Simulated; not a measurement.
# Na4HgP2, a composed functional: a self-consistent calculation at fixed positions

Program: an electronic-structure code (development build), plane waves with its own PAW datasets. The cell is a known structure type with other elements put in, at an estimated volume, with no exact symmetry. It was generated, and needn't be a real material.

## Input

Lengths are in Å, energies in eV and positions fractional. Keys for the starting density, mixing and convergence are left out.

```yaml
crystal:
  lattice:
    - [4.91602416, 0.02739449, -0.05727014]
    - [-2.4342875, 4.29581141, -0.0143943]
    - [-0.11281739, -2.9571583, 8.45737541]
  atoms:
    - { symbol: Na, position: [0.219309, 0.420838, 0.595704] }
    - { symbol: Na, position: [0.717825, 0.52286, 0.384739] }
    - { symbol: Hg, position: [0.962094, 0.024832, 0.028604] }
    - { symbol: P, position: [0.076659, 0.190783, 0.301497] }
    - { symbol: P, position: [0.952492, 0.802176, 0.710202] }
    - { symbol: Na, position: [0.430182, 0.761555, 0.239612] }
    - { symbol: Na, position: [0.612308, 0.178157, 0.789553] }
kpoints:
  mp_grid: { grid: [4, 5, 2], shift: [0.5, 0.0, 0.0] }
magnetization:
  spin_polarized: false
scf:
  occupations: { method: fermi_dirac }
  lower_state_search: "off"
hamiltonian:
  pseudopotentials: { kind: paw }
  xc: { exchange: slater, correlation: pbe }
basis:
  ecutwfc: 420
```

## Result

- Free energy: -20669.8064 eV per cell, -2952.8295 eV per atom (its zero depends on the PAW datasets)
- Energy extrapolated to zero smearing: -20669.8026 eV per cell
- Valence electrons: 66
- k-points at the start of the run: 20
- Spin: not polarised

Electrons near each atom are the smooth valence density's integral over a sphere (radii in Å: Na 1.40, Hg 1.40, P 1.39). The spheres may overlap, only waves up to 11 Å⁻¹ are summed, and the values aren't ionic charges.

| Atom | Electrons |
|---|---|
| Na 1 | 8.41 |
| Na 2 | 8.38 |
| Hg 3 | 18.64 |
| P 4 | 4.54 |
| P 5 | 4.20 |
| Na 6 | 8.35 |
| Na 7 | 8.30 |

Long-wave Fourier components of the smooth valence density, as its integral over the cell times exp(-iG·r), in electrons:

| h k l | d, Å | Re | Im |
|---|---|---|---|
| 0 0 1 | 8.426 | 5.07 | -4.23 |
| 0 1 -1 | 4.261 | 15.7 | -2.15 |
| 0 0 2 | 4.213 | -1.25 | -1.99 |
| 1 0 0 | 4.208 | 8.26 | 4.76 |
| 1 -1 0 | 4.198 | 12.7 | 9.09 |
| 1 0 -1 | 4.099 | 11.6 | 4.70 |
| 0 1 0 | 4.054 | 6.98 | -4.10 |
| 1 -1 1 | 4.016 | 12.9 | -1.51 |
| 0 1 -2 | 3.593 | 3.84 | -0.20 |
| 1 -1 -1 | 3.543 | 1.38 | 10.3 |
| 1 0 1 | 3.501 | 10.3 | 5.43 |
| 1 0 -2 | 3.320 | 33.5 | 9.32 |
| 0 1 1 | 3.248 | 34.4 | 0.07 |
| 1 -1 2 | 3.237 | 33.7 | -2.92 |

This state isn't known to be the ground state.
